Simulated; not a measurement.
# Si8Ir8Ca5Eu, a composed functional: a self-consistent calculation at fixed positions

Program: an electronic-structure code (development build), plane waves with its own PAW datasets. The cell is a crystal's, with a point defect. It was generated, and needn't be a real material.

## Input

Lengths are in Å, energies in eV and positions fractional. Keys for the starting density, mixing and convergence are left out.

```yaml
crystal:
  lattice:
    - [-7.504202, -0.021932, 7.482004]
    - [3.773407, -3.774725, 3.773274]
    - [3.767359, 3.740697, 3.745294]
  atoms:
    - { symbol: Si, position: [0.997399, 0.002371, 0.631565], spin: 0.0 }
    - { symbol: Si, position: [0.496509, 0.498234, 0.130608], spin: 0.0 }
    - { symbol: Si, position: [0.182949, 0.813955, 0.186081], spin: 0.0 }
    - { symbol: Si, position: [0.686662, 0.312248, 0.684448], spin: 0.0 }
    - { symbol: Si, position: [0.318266, 0.314171, 0.683387], spin: 0.0 }
    - { symbol: Si, position: [0.812316, 0.813089, 0.179702], spin: 0.0 }
    - { symbol: Si, position: [0.999114, 0.36288, 0.00024], spin: 0.0 }
    - { symbol: Si, position: [0.500164, 0.857665, 0.502786], spin: 0.0 }
    - { symbol: Ir, position: [0.998112, 0.007927, 0.267835], spin: 1.0 }
    - { symbol: Ir, position: [0.499462, 0.500141, 0.773322], spin: 1.0 }
    - { symbol: Ir, position: [0.359095, 0.637929, 0.361707], spin: 1.0 }
    - { symbol: Ir, position: [0.861564, 0.131575, 0.850034], spin: 1.0 }
    - { symbol: Ir, position: [0.135954, 0.133916, 0.863747], spin: 1.0 }
    - { symbol: Ir, position: [0.634519, 0.631794, 0.365591], spin: 1.0 }
    - { symbol: Ir, position: [0.994673, 0.724932, 0.003949], spin: 1.0 }
    - { symbol: Ir, position: [0.497583, 0.227122, 0.505413], spin: 1.0 }
    - { symbol: Ca, position: [0.248641, 0.752969, 0.748715], spin: 0.0 }
    - { symbol: Ca, position: [0.752077, 0.250317, 0.249924], spin: 0.0 }
    - { symbol: Eu, position: [0.999094, 0.491565, 0.500676], spin: 7.0 }
    - { symbol: Ca, position: [0.501517, 0.998413, 0.000831], spin: 0.0 }
    - { symbol: Ca, position: [0.249919, 0.249612, 0.248088], spin: 0.0 }
    - { symbol: Ca, position: [0.753367, 0.750618, 0.751674], spin: 0.0 }
kpoints:
  mp_grid: { grid: [2, 3, 3], shift: [0.0, 0.0, 0.5] }
magnetization:
  spin_polarized: true
scf:
  occupations: { method: fermi_dirac }
hamiltonian:
  pseudopotentials: { kind: paw }
  xc: { exchange: rpw86, correlation: pbe }
basis:
  ecutwfc: 420
```

## Result

- Free energy: -119304.9492 eV per cell, -5422.9522 eV per atom (its zero depends on the PAW datasets)
- Energy extrapolated to zero smearing: -119304.7483 eV per cell
- Valence electrons: 235
- k-points at the start of the run: 10
- Spin: collinear

Electrons near each atom are the smooth valence density's integral over a sphere (radii in Å: Si 1.40, Ir 1.40, Ca 1.40, Eu 1.40). The spheres may overlap, only waves up to 11 Å⁻¹ are summed, and the values aren't ionic charges. The spin moments are the program's own, from other spheres that don't overlap.

| Atom | Electrons | Spin moment, μB |
|---|---|---|
| Si 1 | 3.88 | 0.00 |
| Si 2 | 3.78 | 0.00 |
| Si 3 | 3.84 | 0.00 |
| Si 4 | 3.87 | 0.00 |
| Si 5 | 3.84 | 0.00 |
| Si 6 | 3.79 | 0.00 |
| Si 7 | 3.81 | 0.00 |
| Si 8 | 3.79 | 0.00 |
| Ir 9 | 16.18 | -0.01 |
| Ir 10 | 16.21 | 0.00 |
| Ir 11 | 16.20 | -0.01 |
| Ir 12 | 16.26 | -0.01 |
| Ir 13 | 16.19 | -0.01 |
| Ir 14 | 16.19 | -0.01 |
| Ir 15 | 16.18 | -0.01 |
| Ir 16 | 16.16 | 0.00 |
| Ca 17 | 8.49 | 0.00 |
| Ca 18 | 8.49 | 0.00 |
| Eu 19 | 14.84 | 6.61 |
| Ca 20 | 8.49 | 0.00 |
| Ca 21 | 8.51 | 0.00 |
| Ca 22 | 8.52 | 0.00 |

Long-wave Fourier components of the smooth valence density, as its integral over the cell times exp(-iG·r), in electrons:

| h k l | d, Å | Re | Im |
|---|---|---|---|
| 1 0 0 | 10.597 | 7.09 | 0.45 |
| 0 1 0 | 6.159 | -5.83 | -1.20 |
| 0 0 1 | 6.122 | -6.36 | 0.95 |
| 1 1 0 | 5.329 | 30.6 | -0.82 |
| 0 1 1 | 5.324 | 42.5 | 3.15 |
| 1 -1 0 | 5.321 | 30.9 | 1.24 |
| 1 0 -1 | 5.312 | 31.2 | 0.61 |
| 2 0 0 | 5.298 | 41.2 | 2.22 |
| 1 0 1 | 5.289 | 29.0 | -0.28 |
| 1 -1 -1 | 4.763 | 6.29 | -1.81 |
| 1 1 1 | 4.752 | 3.10 | 1.52 |
| 2 1 0 | 4.020 | -6.06 | -1.16 |
| 2 0 -1 | 4.016 | -4.07 | -0.52 |
| 2 -1 0 | 4.013 | -4.81 | 1.76 |

This state isn't known to be the ground state.
